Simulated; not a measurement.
# Bi2Cd2Br2Fe4, r2SCAN: a self-consistent calculation at fixed positions

Program: an electronic-structure code (development build), plane waves with its own PAW datasets. The cell is a known structure type with other elements put in, at an estimated volume. It was generated, and needn't be a real material.

## Input

Lengths are in Å, energies in eV and positions fractional. Keys for the starting density, mixing and convergence are left out.

```yaml
crystal:
  lattice:
    - [0.0, 3.760899, 0.0]
    - [6.082401, -1.88045, 0.0]
    - [0.167769, 0.0, -8.982596]
  atoms:
    - { symbol: Bi, position: [0.28313, 0.56626, 0.30409] }
    - { symbol: Bi, position: [0.71687, 0.43374, 0.69591] }
    - { symbol: Cd, position: [0.0, 0.0, 0.5] }
    - { symbol: Cd, position: [0.0, 0.0, 0.0] }
    - { symbol: Br, position: [0.63792, 0.27584, 0.0724] }
    - { symbol: Br, position: [0.36208, 0.72416, 0.9276] }
    - { symbol: Fe, position: [0.9196, 0.8392, 0.2559] }
    - { symbol: Fe, position: [0.0804, 0.1608, 0.7441] }
    - { symbol: Fe, position: [0.3567, 0.7134, 0.5534] }
    - { symbol: Fe, position: [0.6433, 0.2866, 0.4466] }
kpoints:
  mp_grid: { grid: [5, 3, 2], shift: [0.5, 0.5, 0.0] }
magnetization:
  spin_polarized: false
scf:
  occupations: { method: fermi_dirac }
  lower_state_search: "off"
hamiltonian:
  pseudopotentials: { kind: paw }
  xc: r2scan
basis:
  ecutwfc: 500
```

## Result

- Free energy: -64874.3787 eV per cell, -6487.4379 eV per atom (its zero depends on the PAW datasets)
- Energy extrapolated to zero smearing: -64874.0231 eV per cell
- Valence electrons: 148
- k-points at the start of the run: 16
- Spin: not polarised

Electrons near each atom are the smooth valence density's integral over a sphere (radii in Å: Bi 1.40, Cd 1.40, Br 1.40, Fe 1.40). The spheres may overlap, only waves up to 11 Å⁻¹ are summed, and the values aren't ionic charges.

| Atom | Electrons |
|---|---|
| Bi 1 | 13.09 |
| Bi 2 | 13.09 |
| Cd 3 | 19.14 |
| Cd 4 | 18.99 |
| Br 5 | 6.15 |
| Br 6 | 6.15 |
| Fe 7 | 15.66 |
| Fe 8 | 15.66 |
| Fe 9 | 15.52 |
| Fe 10 | 15.52 |

Long-wave Fourier components of the smooth valence density, as its integral over the cell times exp(-iG·r), in electrons:

| h k l | d, Å | Re | Im |
|---|---|---|---|
| 0 0 1 | 8.983 | -28.0 | 0.00 |
| 0 1 0 | 6.081 | 19.9 | 0.00 |
| 0 1 1 | 5.080 | 30.4 | 0.00 |
| 0 1 -1 | 4.993 | -8.27 | 0.00 |
| 0 0 2 | 4.491 | 15.9 | 0.00 |
| 0 1 2 | 3.646 | 27.7 | 0.00 |
| 1 0 0 | 3.593 | 27.5 | 0.00 |
| 1 -1 0 | 3.593 | 27.5 | 0.00 |
| 0 1 -2 | 3.581 | 21.9 | 0.00 |
| 1 0 1 | 3.342 | 14.7 | 0.00 |
| 1 -1 -1 | 3.342 | 14.7 | 0.00 |
| 1 -1 1 | 3.330 | 6.51 | 0.00 |
| 1 0 -1 | 3.330 | 6.51 | 0.00 |
| 0 2 0 | 3.041 | 1.45 | 0.00 |

This state isn't known to be the ground state.
